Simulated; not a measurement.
# N4Nd4, PBE: a self-consistent calculation at fixed positions

Program: an electronic-structure code (development build), plane waves with its own PAW datasets. The cell is strained, with displaced atoms. It was generated, and needn't be a real material.

## Input

Lengths are in Å, energies in eV and positions fractional. Keys for the starting density, mixing and convergence are left out.

```yaml
crystal:
  lattice:
    - [-2.462631, 4.973108, 2.477309]
    - [2.424285, -2.519925, 4.983016]
    - [2.487876, 2.516045, -0.033736]
  atoms:
    - { symbol: "N", position: [0.019863, 0.007274, 0.989943] }
    - { symbol: "N", position: [0.990527, 0.496436, 0.51846] }
    - { symbol: "N", position: [0.515176, 0.746784, 0.711518] }
    - { symbol: "N", position: [0.527577, 0.256777, 0.282976] }
    - { symbol: Nd, position: [0.25015, 0.364766, 0.92833] }
    - { symbol: Nd, position: [0.288147, 0.89835, 0.385757] }
    - { symbol: Nd, position: [0.761423, 0.133188, 0.625648] }
    - { symbol: Nd, position: [0.776666, 0.642009, 0.094175] }
kpoints:
  mp_grid: { grid: [3, 3, 5], shift: [0.0, 0.5, 0.5] }
magnetization:
  spin_polarized: false
scf:
  occupations: { method: fermi_dirac }
  lower_state_search: "off"
hamiltonian:
  pseudopotentials: { kind: paw }
  xc: pbe
basis:
  ecutwfc: 420
```

## Result

- Free energy: -30865.3040 eV per cell, -3858.1630 eV per atom (its zero depends on the PAW datasets)
- Energy extrapolated to zero smearing: -30864.4038 eV per cell
- Valence electrons: 76
- k-points at the start of the run: 23
- Spin: not polarised

Electrons near each atom are the smooth valence density's integral over a sphere (radii in Å: N 1.02, Nd 1.40). The spheres may overlap, only waves up to 11 Å⁻¹ are summed, and the values aren't ionic charges.

| Atom | Electrons |
|---|---|
| N 1 | 4.81 |
| N 2 | 4.80 |
| N 3 | 4.78 |
| N 4 | 4.81 |
| Nd 5 | 11.67 |
| Nd 6 | 11.71 |
| Nd 7 | 11.74 |
| Nd 8 | 11.71 |

Long-wave Fourier components of the smooth valence density, as its integral over the cell times exp(-iG·r), in electrons:

| h k l | d, Å | Re | Im |
|---|---|---|---|
| 0 1 0 | 6.000 | 1.81 | -1.67 |
| 1 0 0 | 5.729 | 0.04 | 1.09 |
| 1 -1 0 | 4.540 | -0.55 | -0.57 |
| 1 1 0 | 3.835 | -3.30 | -2.30 |
| 0 0 1 | 3.382 | 0.36 | 0.13 |
| 1 0 1 | 3.379 | 1.28 | 0.21 |
| 1 -1 1 | 3.037 | 4.60 | -0.16 |
| 0 2 0 | 3.000 | -1.01 | -0.17 |
| 0 1 1 | 2.982 | -3.11 | 0.04 |
| 0 1 -1 | 2.911 | -10.9 | 0.12 |
| 2 0 0 | 2.864 | -10.5 | 3.56 |
| 1 -2 0 | 2.862 | -11.2 | -0.82 |
| 1 1 1 | 2.859 | -10.6 | 4.33 |
| 2 -1 0 | 2.771 | 2.02 | -0.83 |

This state isn't known to be the ground state.
